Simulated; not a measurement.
# Pr2Te2, PBE +U: a self-consistent calculation at fixed positions

Program: an electronic-structure code (development build), plane waves with its own PAW datasets. The cell matches entry 1538170 of the Crystallography Open Database, at 1.025 times its volume per atom.

## Input

Lengths are in Å, energies in eV and positions fractional. Keys for the starting density, mixing and convergence are left out.

```yaml
crystal:
  lattice:
    - [3.18495497, 6.36990994, 3.18495497]
    - [3.18495497, 0.0, 3.18495497]
    - [-3.18495497, 0.0, 3.18495497]
  atoms:
    - { symbol: Pr, position: [0.0, 0.0, 0.0], spin: 2.0 }
    - { symbol: Pr, position: [0.5, 0.0, 0.5], spin: -2.0 }
    - { symbol: Te, position: [0.0, 0.5, 0.5] }
    - { symbol: Te, position: [0.5, 0.5, 0.0] }
kpoints:
  mp_grid: { grid: [3, 5, 4], shift: [0.0, 0.0, 0.0] }
magnetization:
  spin_polarized: true
scf:
  occupations: { method: tetrahedron }
hamiltonian:
  pseudopotentials: { kind: paw }
  xc: pbe
  hubbard: { projectors: atomic, sites: [{ species: Pr, l: f, u_eff: 3.95 }] }
basis:
  ecutwfc: 420
```

## Result

- Free energy: -27833.6015 eV per cell, -6958.4004 eV per atom (its zero depends on the PAW datasets)
- Valence electrons: 58
- k-points at the start of the run: 31 (the crystal's symmetry wasn't imposed)
- Spin: collinear
- Total spin moment of the cell: about 0.0 μB

Electrons near each atom are the smooth valence density's integral over a sphere (radii in Å: Pr 1.40, Te 1.40). The spheres may overlap, only waves up to 11 Å⁻¹ are summed, and the values aren't ionic charges. The spin moments are the program's own, from other spheres that don't overlap.

| Atom | Electrons | Spin moment, μB |
|---|---|---|
| Pr 1 | 10.43 | 2.29 |
| Pr 2 | 10.43 | -2.29 |
| Te 3 | 14.27 | -0.01 |
| Te 4 | 14.27 | 0.01 |

Long-wave Fourier components of the smooth valence density, as its integral over the cell times exp(-iG·r), in electrons:

| h k l | d, Å | Re | Im |
|---|---|---|---|
| 0 1 0 | 3.678 | -7.72 | 0.00 |
| 1 0 1 | 3.678 | -7.72 | 0.00 |
| 1 0 -1 | 3.678 | -7.72 | 0.00 |
| 2 1 0 | 3.678 | -7.73 | 0.00 |
| 1 1 1 | 3.185 | 31.9 | 0.00 |
| 1 1 -1 | 3.185 | 31.9 | 0.00 |
| 2 0 0 | 3.185 | 32.0 | 0.00 |
| 0 0 2 | 2.252 | 20.7 | 0.00 |
| 1 -1 1 | 2.252 | 20.7 | 0.00 |
| 1 -1 -1 | 2.252 | 20.7 | 0.00 |
| 2 2 0 | 2.252 | 20.7 | 0.00 |
| 3 1 1 | 2.252 | 20.7 | 0.00 |
| 3 1 -1 | 2.252 | 20.7 | 0.00 |
| 1 2 1 | 1.921 | -6.79 | 0.00 |

This state isn't known to be the ground state. An open f shell has many self-consistent states, and a run often ends in a higher one.
